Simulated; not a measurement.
# Cl4Ag2Ga2, a composed functional: a self-consistent calculation at fixed positions

Program: an electronic-structure code (development build), plane waves with its own PAW datasets. The cell is a known structure type with other elements put in, at an estimated volume. It was generated, and needn't be a real material.

## Input

Lengths are in Å, energies in eV and positions fractional. Keys for the starting density, mixing and convergence are left out.

```yaml
crystal:
  lattice:
    - [3.672367, 0.0, 0.0]
    - [-1.836183, 3.180367, 0.0]
    - [0.0, 0.0, 14.988531]
  atoms:
    - { symbol: Cl, position: [0.3333, 0.6667, 0.0804] }
    - { symbol: Cl, position: [0.6666, 0.3333, 0.5804] }
    - { symbol: Cl, position: [0.3333, 0.6667, 0.4196] }
    - { symbol: Cl, position: [0.6667, 0.3334, 0.9196] }
    - { symbol: Ag, position: [0.3333, 0.6667, 0.25] }
    - { symbol: Ag, position: [0.6666, 0.3333, 0.75] }
    - { symbol: Ga, position: [0.0, 0.0, 0.0] }
    - { symbol: Ga, position: [0.0, 0.0, 0.5] }
kpoints:
  mp_grid: { grid: [3, 3, 1], shift: [0, 0, 0] }
magnetization:
  spin_polarized: false
scf:
  occupations: { method: fermi_dirac }
hamiltonian:
  pseudopotentials: { kind: paw }
  xc: { preset: r2scan0, exx: 0.191 }
basis:
  ecutwfc: 500
```

## Result

The hybrid ran on the mesh above. Its free energy and density were then corrected to a 6×6×2 mesh, by adding the change that an r2SCAN run showed between the two meshes.

- Free energy: -27118.9664 eV per cell, -3389.8708 eV per atom (its zero depends on the PAW datasets)
- Valence electrons: 92
- k-points at the start of the run: 5
- Spin: not polarised

Electrons near each atom are the smooth valence density's integral over a sphere (radii in Å: Cl 1.28, Ag 1.40, Ga 1.40). The spheres may overlap, only waves up to 11 Å⁻¹ are summed, and the values aren't ionic charges.

| Atom | Electrons |
|---|---|
| Cl 1 | 6.37 |
| Cl 2 | 6.37 |
| Cl 3 | 6.37 |
| Cl 4 | 6.37 |
| Ag 5 | 17.88 |
| Ag 6 | 17.88 |
| Ga 7 | 12.15 |
| Ga 8 | 12.15 |

Long-wave Fourier components of the smooth valence density, as its integral over the cell times exp(-iG·r), in electrons:

| h k l | d, Å | Re | Im |
|---|---|---|---|
| 0 0 2 | 7.494 | 2.04 | 0.00 |
| 0 0 4 | 3.747 | 41.2 | 0.00 |
| 0 1 0 | 3.180 | -2.08 | 0.00 |
| 1 0 0 | 3.180 | -2.08 | -0.01 |
| 1 -1 0 | 3.180 | -2.09 | -0.01 |
| 0 1 1 | 3.111 | 28.6 | 0.00 |
| 0 1 -1 | 3.111 | -28.6 | 0.00 |
| 1 0 1 | 3.111 | -28.6 | -0.01 |
| 1 0 -1 | 3.111 | 28.6 | 0.01 |
| 1 -1 1 | 3.111 | 28.6 | 0.01 |
| 1 -1 -1 | 3.111 | -28.6 | -0.01 |
| 0 1 2 | 2.928 | 26.8 | 0.00 |
| 0 1 -2 | 2.928 | 26.8 | 0.00 |
| 1 0 2 | 2.928 | 26.8 | 0.00 |

This state isn't known to be the ground state.
